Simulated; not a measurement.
# Si4Co2Ca4, r2SCAN: a self-consistent calculation at fixed positions

Program: an electronic-structure code (development build), plane waves with its own PAW datasets. The cell is a known structure type with other elements put in, then strained and with its atoms displaced. It was generated, and needn't be a real material.

## Input

Lengths are in Å, energies in eV and positions fractional. Keys for the starting density, mixing and convergence are left out.

```yaml
crystal:
  lattice:
    - [0.060499, 4.059053, -0.031596]
    - [5.208845, -1.952544, -0.007101]
    - [-0.380077, 2.089701, -8.588853]
  atoms:
    - { symbol: Si, position: [0.29714, 0.253157, 0.562281] }
    - { symbol: Si, position: [0.585231, 0.725224, 0.441633] }
    - { symbol: Co, position: [0.218931, 0.895699, 0.393978] }
    - { symbol: Co, position: [0.723623, 0.046713, 0.612433] }
    - { symbol: Ca, position: [0.054877, 0.689411, 0.652595] }
    - { symbol: Ca, position: [0.968939, 0.323435, 0.349381] }
    - { symbol: Ca, position: [0.153541, 0.291213, 0.89954] }
    - { symbol: Ca, position: [0.736976, 0.72272, 0.109046] }
    - { symbol: Si, position: [0.474204, 0.893922, 0.877656] }
    - { symbol: Si, position: [0.486817, 0.118641, 0.123903] }
kpoints:
  mp_grid: { grid: [5, 4, 2], shift: [0.0, 0.5, 0.0] }
magnetization:
  spin_polarized: false
scf:
  occupations: { method: gaussian, width: 0.0269 }
  lower_state_search: "off"
hamiltonian:
  pseudopotentials: { kind: paw }
  xc: r2scan
basis:
  ecutwfc: 500
```

## Result

- Free energy: -20108.5486 eV per cell, -2010.8549 eV per atom (its zero depends on the PAW datasets)
- Energy extrapolated to zero smearing: -20108.5475 eV per cell
- Valence electrons: 90
- k-points at the start of the run: 20
- Spin: not polarised

Electrons near each atom are the smooth valence density's integral over a sphere (radii in Å: Si 1.40, Co 1.39, Ca 1.40). The spheres may overlap, only waves up to 11 Å⁻¹ are summed, and the values aren't ionic charges.

| Atom | Electrons |
|---|---|
| Si 1 | 3.70 |
| Si 2 | 3.93 |
| Co 3 | 17.09 |
| Co 4 | 17.11 |
| Ca 5 | 8.84 |
| Ca 6 | 8.68 |
| Ca 7 | 8.56 |
| Ca 8 | 8.58 |
| Si 9 | 3.46 |
| Si 10 | 3.44 |

Long-wave Fourier components of the smooth valence density, as its integral over the cell times exp(-iG·r), in electrons:

| h k l | d, Å | Re | Im |
|---|---|---|---|
| 0 0 1 | 8.574 | -22.9 | 0.24 |
| 0 1 0 | 5.232 | 20.8 | 5.17 |
| 0 1 -1 | 4.556 | -21.7 | -6.43 |
| 0 1 1 | 4.382 | -10.2 | -1.90 |
| 0 0 2 | 4.287 | 7.93 | -0.49 |
| 1 0 0 | 3.732 | 10.8 | -0.99 |
| 1 0 1 | 3.729 | -11.9 | 1.64 |
| 1 -1 1 | 3.682 | 6.67 | 0.41 |
| 1 -1 0 | 3.636 | -9.86 | 5.14 |
| 0 1 -2 | 3.390 | -1.10 | 3.93 |
| 0 1 2 | 3.247 | 11.6 | -2.71 |
| 1 0 -1 | 3.179 | 1.12 | 2.26 |
| 1 -1 2 | 3.176 | 10.9 | -1.49 |
| 1 0 2 | 3.175 | 27.7 | 6.64 |

This state isn't known to be the ground state.
